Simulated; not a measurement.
# Mg3N3B, PBEsol: a self-consistent calculation at fixed positions

Program: an electronic-structure code (development build), plane waves with its own PAW datasets. The cell is a slab in vacuum. It was generated, and needn't be a real material.

## Input

Lengths are in Å, energies in eV and positions fractional. Keys for the starting density, mixing and convergence are left out.

```yaml
crystal:
  lattice:
    - [8.539964, 0.0, 0.0]
    - [0.170132, 3.072389, 0.0]
    - [0.0, 0.0, 17.21593864]
  atoms:
    - { symbol: Mg, position: [0.899882, 0.030404, 0.56214086] }
    - { symbol: Mg, position: [0.190251, 0.565632, 0.52235181] }
    - { symbol: Mg, position: [0.710336, 0.530153, 0.43785914] }
    - { symbol: "N", position: [0.951995, 0.481, 0.4862994] }
    - { symbol: "N", position: [0.310431, 0.000694, 0.4543568] }
    - { symbol: "N", position: [0.614311, 0.058763, 0.51307532] }
    - { symbol: B, position: [0.453679, 0.005977, 0.48580435] }
kpoints:
  mp_grid: { grid: [2, 6, 1], shift: [0.0, 0.5, 0.0] }
magnetization:
  spin_polarized: false
scf:
  occupations: { method: fermi_dirac }
hamiltonian:
  pseudopotentials: { kind: paw }
  xc: pbesol
basis:
  ecutwfc: 420
```

## Result

- Free energy: -7023.2231 eV per cell, -1003.3176 eV per atom (its zero depends on the PAW datasets)
- Energy extrapolated to zero smearing: -7023.1816 eV per cell
- Valence electrons: 48
- k-points at the start of the run: 6
- Spin: not polarised

Electrons near each atom are the smooth valence density's integral over a sphere (radii in Å: Mg 1.40, N 1.02, B 1.15). The spheres may overlap, only waves up to 11 Å⁻¹ are summed, and the values aren't ionic charges.

| Atom | Electrons |
|---|---|
| Mg 1 | 9.23 |
| Mg 2 | 9.13 |
| Mg 3 | 9.08 |
| N 4 | 4.64 |
| N 5 | 4.98 |
| N 6 | 4.86 |
| B 7 | 3.99 |

Long-wave Fourier components of the smooth valence density, as its integral over the cell times exp(-iG·r), in electrons:

| h k l | d, Å | Re | Im |
|---|---|---|---|
| 0 0 1 | 17.216 | -45.5 | -0.36 |
| 0 0 2 | 8.608 | 38.8 | 0.65 |
| 1 0 0 | 8.527 | 5.38 | 5.06 |
| 1 0 1 | 7.641 | -4.12 | -0.19 |
| 1 0 -1 | 7.641 | -5.85 | -8.34 |
| 1 0 2 | 6.058 | 2.31 | -5.18 |
| 1 0 -2 | 6.058 | 5.57 | 9.40 |
| 0 0 3 | 5.739 | -29.3 | -0.70 |
| 1 0 3 | 4.761 | -0.31 | 10.0 |
| 1 0 -3 | 4.761 | -4.79 | -8.21 |
| 0 0 4 | 4.304 | 19.0 | 0.40 |
| 2 0 0 | 4.263 | -7.68 | 0.45 |
| 2 0 1 | 4.138 | 5.21 | 3.22 |
| 2 0 -1 | 4.138 | 9.18 | -3.41 |

This state isn't known to be the ground state.
